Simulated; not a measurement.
# Si2EuAu2, PBE: a self-consistent calculation at fixed positions

Program: an electronic-structure code (development build), plane waves with its own PAW datasets. The cell is strained, with displaced atoms. It was generated, and needn't be a real material.

## Input

Lengths are in Å, energies in eV and positions fractional. Keys for the starting density, mixing and convergence are left out.

```yaml
crystal:
  lattice:
    - [0.152845, 4.4683, 0.016328]
    - [4.21603, 0.152845, 0.025857]
    - [2.154437, 2.291628, -4.933181]
  atoms:
    - { symbol: Si, position: [0.383726, 0.368756, 0.234646] }
    - { symbol: Si, position: [0.611446, 0.625457, 0.763727] }
    - { symbol: Eu, position: [0.998804, 0.989593, 0.996586] }
    - { symbol: Au, position: [0.736153, 0.25056, 0.496915] }
    - { symbol: Au, position: [0.25137, 0.744232, 0.507206] }
kpoints:
  mp_grid: { grid: [5, 5, 4], shift: [0.5, 0.0, 0.5] }
magnetization:
  spin_polarized: false
scf:
  occupations: { method: fermi_dirac }
  lower_state_search: "off"
hamiltonian:
  pseudopotentials: { kind: paw }
  xc: pbe
basis:
  ecutwfc: 420
```

## Result

- Free energy: -36332.9145 eV per cell, -7266.5829 eV per atom (its zero depends on the PAW datasets)
- Energy extrapolated to zero smearing: -36332.4843 eV per cell
- Valence electrons: 63
- k-points at the start of the run: 50
- Spin: not polarised

Electrons near each atom are the smooth valence density's integral over a sphere (radii in Å: Si 1.40, Eu 1.40, Au 1.40). The spheres may overlap, only waves up to 11 Å⁻¹ are summed, and the values aren't ionic charges.

| Atom | Electrons |
|---|---|
| Si 1 | 3.60 |
| Si 2 | 3.63 |
| Eu 3 | 14.74 |
| Au 4 | 18.07 |
| Au 5 | 18.07 |

Long-wave Fourier components of the smooth valence density, as its integral over the cell times exp(-iG·r), in electrons:

| h k l | d, Å | Re | Im |
|---|---|---|---|
| 0 0 1 | 4.954 | -17.6 | 0.70 |
| 1 0 0 | 4.077 | 7.61 | -0.01 |
| 1 0 1 | 4.056 | 11.4 | 0.35 |
| 0 1 0 | 3.890 | 8.51 | 0.71 |
| 0 1 1 | 3.857 | 8.33 | 0.95 |
| 1 1 1 | 3.174 | -11.9 | 0.01 |
| 1 -1 0 | 2.959 | -11.7 | -1.09 |
| 1 1 0 | 2.689 | 29.7 | 1.80 |
| 1 0 -1 | 2.663 | 9.63 | -0.10 |
| 1 1 2 | 2.656 | 29.3 | 1.61 |
| 1 0 2 | 2.646 | 6.96 | 0.42 |
| 0 1 -1 | 2.613 | 10.2 | 0.41 |
| 0 1 2 | 2.583 | 9.72 | 0.90 |
| 1 -1 1 | 2.544 | 27.8 | -0.10 |

This state isn't known to be the ground state.
